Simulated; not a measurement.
# La2Fe2As2O2, r2SCAN: a self-consistent calculation at fixed positions

Program: an electronic-structure code (development build), plane waves with its own PAW datasets. The cell matches entry 4107570 of the Crystallography Open Database, at 1.023 times its volume per atom.

## Input

Lengths are in Å, energies in eV and positions fractional. Keys for the starting density, mixing and convergence are left out.

```yaml
crystal:
  lattice:
    - [4.06635641, 0.0, 0.0]
    - [0.0, 4.06635641, 0.0]
    - [0.0, 0.0, 8.80810609]
  atoms:
    - { symbol: La, position: [0.25, 0.25, 0.14154] }
    - { symbol: La, position: [0.75, 0.75, 0.85846] }
    - { symbol: Fe, position: [0.75, 0.25, 0.5] }
    - { symbol: Fe, position: [0.25, 0.75, 0.5] }
    - { symbol: As, position: [0.25, 0.25, 0.6512] }
    - { symbol: As, position: [0.75, 0.75, 0.3488] }
    - { symbol: O, position: [0.75, 0.25, 0.0] }
    - { symbol: O, position: [0.25, 0.75, 0.0] }
kpoints:
  mp_grid: { grid: [5, 5, 2], shift: [0.0, 0.0, 0.0] }
magnetization:
  spin_polarized: true
scf:
  occupations: { method: fermi_dirac }
hamiltonian:
  pseudopotentials: { kind: paw }
  xc: r2scan
basis:
  ecutwfc: 500
```

## Result

- Free energy: -32377.9241 eV per cell, -4047.2405 eV per atom (its zero depends on the PAW datasets)
- Energy extrapolated to zero smearing: -32377.8718 eV per cell
- Valence electrons: 96
- k-points at the start of the run: 26 (the crystal's symmetry wasn't imposed)
- Spin: collinear
- Total spin moment of the cell: about 0.0 μB

Electrons near each atom are the smooth valence density's integral over a sphere (radii in Å: La 1.40, Fe 1.40, As 1.40, O 0.95). The spheres may overlap, only waves up to 11 Å⁻¹ are summed, and the values aren't ionic charges. The spin moments are the program's own, from other spheres that don't overlap.

| Atom | Electrons | Spin moment, μB |
|---|---|---|
| La 1 | 8.25 | 0.00 |
| La 2 | 8.25 | 0.00 |
| Fe 3 | 15.62 | -2.76 |
| Fe 4 | 15.62 | 2.76 |
| As 5 | 14.38 | 0.00 |
| As 6 | 14.38 | 0.00 |
| O 7 | 5.74 | 0.01 |
| O 8 | 5.74 | -0.01 |

Long-wave Fourier components of the smooth valence density, as its integral over the cell times exp(-iG·r), in electrons:

| h k l | d, Å | Re | Im |
|---|---|---|---|
| 0 0 1 | 8.808 | -23.3 | 0.00 |
| 0 0 2 | 4.404 | 27.1 | 0.00 |
| 0 1 1 | 3.692 | 10.2 | 0.00 |
| 0 1 -1 | 3.692 | -10.2 | 0.00 |
| 1 0 1 | 3.692 | 10.2 | 0.00 |
| 1 0 -1 | 3.692 | -10.2 | 0.00 |
| 0 1 2 | 2.988 | -26.9 | 0.00 |
| 0 1 -2 | 2.988 | 26.9 | 0.00 |
| 1 0 2 | 2.988 | -26.9 | 0.00 |
| 1 0 -2 | 2.988 | 26.9 | 0.00 |
| 0 0 3 | 2.936 | -1.25 | 0.00 |
| 1 1 0 | 2.875 | 4.05 | 0.00 |
| 1 -1 0 | 2.875 | -4.05 | 0.00 |
| 1 1 1 | 2.733 | -6.25 | 0.00 |

This state isn't known to be the ground state.
